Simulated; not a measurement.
# Ga2Ti2O6, PBE: a self-consistent calculation at fixed positions

Program: an electronic-structure code (development build), plane waves with its own PAW datasets. The cell is a known structure type with other elements put in, at an estimated volume. It was generated, and needn't be a real material.

## Input

Lengths are in Å, energies in eV and positions fractional. Keys for the starting density, mixing and convergence are left out.

```yaml
crystal:
  lattice:
    - [2.325739, -4.501229, 0.0]
    - [2.325739, -1.649769, -4.187998]
    - [5.51869, 0.0, 0.0]
  atoms:
    - { symbol: Ga, position: [0.642, 0.642, 0.074] }
    - { symbol: Ga, position: [0.358, 0.358, 0.926] }
    - { symbol: Ti, position: [0.858, 0.858, 0.426] }
    - { symbol: Ti, position: [0.142, 0.142, 0.574] }
    - { symbol: O, position: [0.055, 0.75, 0.75] }
    - { symbol: O, position: [0.445, 0.055, 0.75] }
    - { symbol: O, position: [0.75, 0.445, 0.75] }
    - { symbol: O, position: [0.945, 0.25, 0.25] }
    - { symbol: O, position: [0.555, 0.945, 0.25] }
    - { symbol: O, position: [0.25, 0.555, 0.25] }
kpoints:
  mp_grid: { grid: [4, 4, 4], shift: [0.0, 0.0, 0.5] }
magnetization:
  spin_polarized: false
scf:
  occupations: { method: fermi_dirac, width: 0.0149 }
  lower_state_search: "off"
hamiltonian:
  pseudopotentials: { kind: paw }
  xc: pbe
basis:
  ecutwfc: 420
```

## Result

- Free energy: -15977.7237 eV per cell, -1597.7724 eV per atom (its zero depends on the PAW datasets)
- Energy extrapolated to zero smearing: -15977.7200 eV per cell
- Valence electrons: 86
- k-points at the start of the run: 12
- Spin: not polarised

Electrons near each atom are the smooth valence density's integral over a sphere (radii in Å: Ga 1.40, Ti 1.40, O 0.95). The spheres may overlap, only waves up to 11 Å⁻¹ are summed, and the values aren't ionic charges.

| Atom | Electrons |
|---|---|
| Ga 1 | 12.64 |
| Ga 2 | 12.64 |
| Ti 3 | 11.63 |
| Ti 4 | 11.63 |
| O 5 | 5.75 |
| O 6 | 5.75 |
| O 7 | 5.75 |
| O 8 | 5.75 |
| O 9 | 5.75 |
| O 10 | 5.75 |

Long-wave Fourier components of the smooth valence density, as its integral over the cell times exp(-iG·r), in electrons:

| h k l | d, Å | Re | Im |
|---|---|---|---|
| 0 0 1 | 4.680 | 2.50 | 0.00 |
| 1 0 0 | 4.188 | -1.85 | 0.00 |
| 0 1 0 | 4.188 | -1.85 | 0.00 |
| 1 1 1 | 4.188 | -1.85 | 0.00 |
| 1 0 1 | 3.721 | -11.0 | 0.00 |
| 1 1 0 | 3.721 | -11.0 | 0.00 |
| 0 1 1 | 3.721 | -11.0 | 0.00 |
| 1 0 -1 | 2.741 | -25.1 | 0.00 |
| 0 1 -1 | 2.741 | -25.1 | 0.00 |
| 1 1 2 | 2.741 | -25.1 | 0.00 |
| 2 1 1 | 2.533 | 17.4 | 0.00 |
| 1 2 1 | 2.533 | 17.4 | 0.00 |
| 1 -1 0 | 2.533 | 17.4 | 0.00 |
| 1 1 -1 | 2.365 | 0.98 | 0.00 |

This state isn't known to be the ground state.
